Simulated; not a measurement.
# Pt6Cr2, a composed functional: a self-consistent calculation at fixed positions

Program: an electronic-structure code (development build), plane waves with its own PAW datasets. The cell is disordered. It was generated, and needn't be a real material.

## Input

Lengths are in Å, energies in eV and positions fractional. Keys for the starting density, mixing and convergence are left out.

```yaml
crystal:
  lattice:
    - [5.26701, 0.074426, 0.568218]
    - [0.735733, 5.488655, 0.16844]
    - [0.504912, 0.512585, 4.256433]
  atoms:
    - { symbol: Pt, position: [0.809129, 0.943275, 0.634177] }
    - { symbol: Pt, position: [0.256197, 0.712689, 0.562579] }
    - { symbol: Pt, position: [0.394926, 0.220149, 0.708152] }
    - { symbol: Pt, position: [0.914567, 0.264268, 0.963662] }
    - { symbol: Pt, position: [0.020761, 0.812362, 0.10387] }
    - { symbol: Pt, position: [0.242892, 0.394763, 0.215747] }
    - { symbol: Cr, position: [0.552779, 0.998021, 0.194688] }
    - { symbol: Cr, position: [0.76577, 0.478239, 0.464498] }
kpoints:
  mp_grid: { grid: [4, 4, 4], shift: [0.0, 0.0, 0.5] }
magnetization:
  spin_polarized: false
scf:
  occupations: { method: fermi_dirac }
  lower_state_search: "off"
hamiltonian:
  pseudopotentials: { kind: paw }
  xc: { exchange: { rpbe: 0.56, rpw86: 0.44 }, correlation: pbesol }
basis:
  ecutwfc: 420
```

## Result

- Free energy: -82267.6709 eV per cell, -10283.4589 eV per atom (its zero depends on the PAW datasets)
- Energy extrapolated to zero smearing: -82267.4836 eV per cell
- Valence electrons: 136
- k-points at the start of the run: 32
- Spin: not polarised

Electrons near each atom are the smooth valence density's integral over a sphere (radii in Å: Pt 1.40, Cr 1.40). The spheres may overlap, only waves up to 11 Å⁻¹ are summed, and the values aren't ionic charges.

| Atom | Electrons |
|---|---|
| Pt 1 | 17.51 |
| Pt 2 | 17.35 |
| Pt 3 | 17.54 |
| Pt 4 | 17.38 |
| Pt 5 | 17.66 |
| Pt 6 | 17.57 |
| Cr 7 | 13.86 |
| Cr 8 | 13.52 |

Long-wave Fourier components of the smooth valence density, as the integral over the cell of the density times exp(-iG·r), in electrons:

| h k l | d, Å | Re | Im |
|---|---|---|---|
| 0 1 0 | 5.428 | 6.14 | -6.79 |
| 1 0 0 | 5.128 | 11.2 | -3.55 |
| 0 0 1 | 4.169 | -5.26 | -2.88 |
| 1 1 0 | 3.967 | -2.94 | 26.8 |
| 1 0 1 | 3.617 | 10.4 | -3.84 |
| 0 1 1 | 3.545 | 14.4 | -5.18 |
| 1 -1 0 | 3.527 | -7.08 | 3.17 |
| 1 1 1 | 3.332 | -3.16 | 8.39 |
| 0 1 -1 | 3.110 | 2.46 | -20.3 |
| 1 0 -1 | 2.953 | 18.2 | 1.25 |
| 1 -1 1 | 2.766 | 3.24 | 11.6 |
| 0 2 0 | 2.714 | -7.56 | 19.1 |
| 1 -1 -1 | 2.625 | -2.92 | 0.73 |
| 1 1 -1 | 2.564 | -4.15 | -8.71 |

This state isn't known to be the ground state. Spin polarisation was switched off, and a magnetic state may lie much lower.
